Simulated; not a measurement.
# Cu2Pr2Pt4, r2SCAN +U: a self-consistent calculation at fixed positions

Program: an electronic-structure code (development build), plane waves with its own PAW datasets. The cell is a known structure type with other elements put in, at an estimated volume. It was generated, and needn't be a real material.

## Input

Lengths are in Å, energies in eV and positions fractional. Keys for the starting density, mixing and convergence are left out.

```yaml
crystal:
  lattice:
    - [3.804285, 0.0, 0.0]
    - [0.0, 3.804285, 0.0]
    - [0.0, 0.0, 9.647358]
  atoms:
    - { symbol: Cu, position: [0.75, 0.25, 0.5] }
    - { symbol: Cu, position: [0.25, 0.75, 0.5] }
    - { symbol: Pr, position: [0.25, 0.25, 0.23624] }
    - { symbol: Pr, position: [0.75, 0.75, 0.76376] }
    - { symbol: Pt, position: [0.75, 0.25, 0.0] }
    - { symbol: Pt, position: [0.25, 0.75, 0.0] }
    - { symbol: Pt, position: [0.75, 0.75, 0.33484] }
    - { symbol: Pt, position: [0.25, 0.25, 0.66516] }
kpoints:
  mp_grid: { grid: [5, 5, 2], shift: [0.5, 0.5, 0.5] }
magnetization:
  spin_polarized: false
scf:
  occupations: { method: fermi_dirac }
hamiltonian:
  pseudopotentials: { kind: paw }
  xc: r2scan
  hubbard:
    projectors: all-electron-ortho-atomic
    sites: [{ species: Pt, l: d, u_eff: 2.62 }]
basis:
  ecutwfc: 500
```

## Result

- Free energy: -77305.0156 eV per cell, -9663.1270 eV per atom (its zero depends on the PAW datasets)
- Energy extrapolated to zero smearing: -77304.7064 eV per cell
- Valence electrons: 136
- k-points at the start of the run: 25 (the crystal's symmetry wasn't imposed)
- Spin: not polarised

Electrons near each atom are the smooth valence density's integral over a sphere (radii in Å: Cu 1.40, Pr 1.40, Pt 1.40). The spheres may overlap, only waves up to 11 Å⁻¹ are summed, and the values aren't ionic charges.

| Atom | Electrons |
|---|---|
| Cu 1 | 18.97 |
| Cu 2 | 18.97 |
| Pr 3 | 10.58 |
| Pr 4 | 10.58 |
| Pt 5 | 17.19 |
| Pt 6 | 17.19 |
| Pt 7 | 17.37 |
| Pt 8 | 17.37 |

Eigenvalues of the Hubbard occupation matrices (for one spin):

- Pt 5 5d: 0.82 0.88 0.93 0.93 0.96
- Pt 6 5d: 0.82 0.88 0.93 0.93 0.96
- Pt 7 5d: 0.89 0.91 0.91 0.92 0.94
- Pt 8 5d: 0.89 0.91 0.91 0.92 0.94

Long-wave Fourier components of the smooth valence density, as its integral over the cell times exp(-iG·r), in electrons:

| h k l | d, Å | Re | Im |
|---|---|---|---|
| 0 0 1 | 9.647 | -18.0 | 0.00 |
| 0 0 2 | 4.824 | 31.4 | 0.00 |
| 0 1 1 | 3.539 | 7.96 | 0.00 |
| 0 1 -1 | 3.539 | -7.96 | 0.00 |
| 1 0 1 | 3.539 | 7.96 | 0.00 |
| 1 0 -1 | 3.539 | -7.96 | 0.00 |
| 0 0 3 | 3.216 | 13.2 | 0.00 |
| 0 1 2 | 2.987 | -21.0 | 0.00 |
| 0 1 -2 | 2.987 | 21.0 | 0.00 |
| 1 0 2 | 2.987 | -21.0 | 0.00 |
| 1 0 -2 | 2.987 | 21.0 | 0.00 |
| 1 1 0 | 2.690 | 18.2 | 0.00 |
| 1 -1 0 | 2.690 | -18.2 | 0.00 |
| 1 1 1 | 2.591 | 0.37 | 0.00 |

This state isn't known to be the ground state.
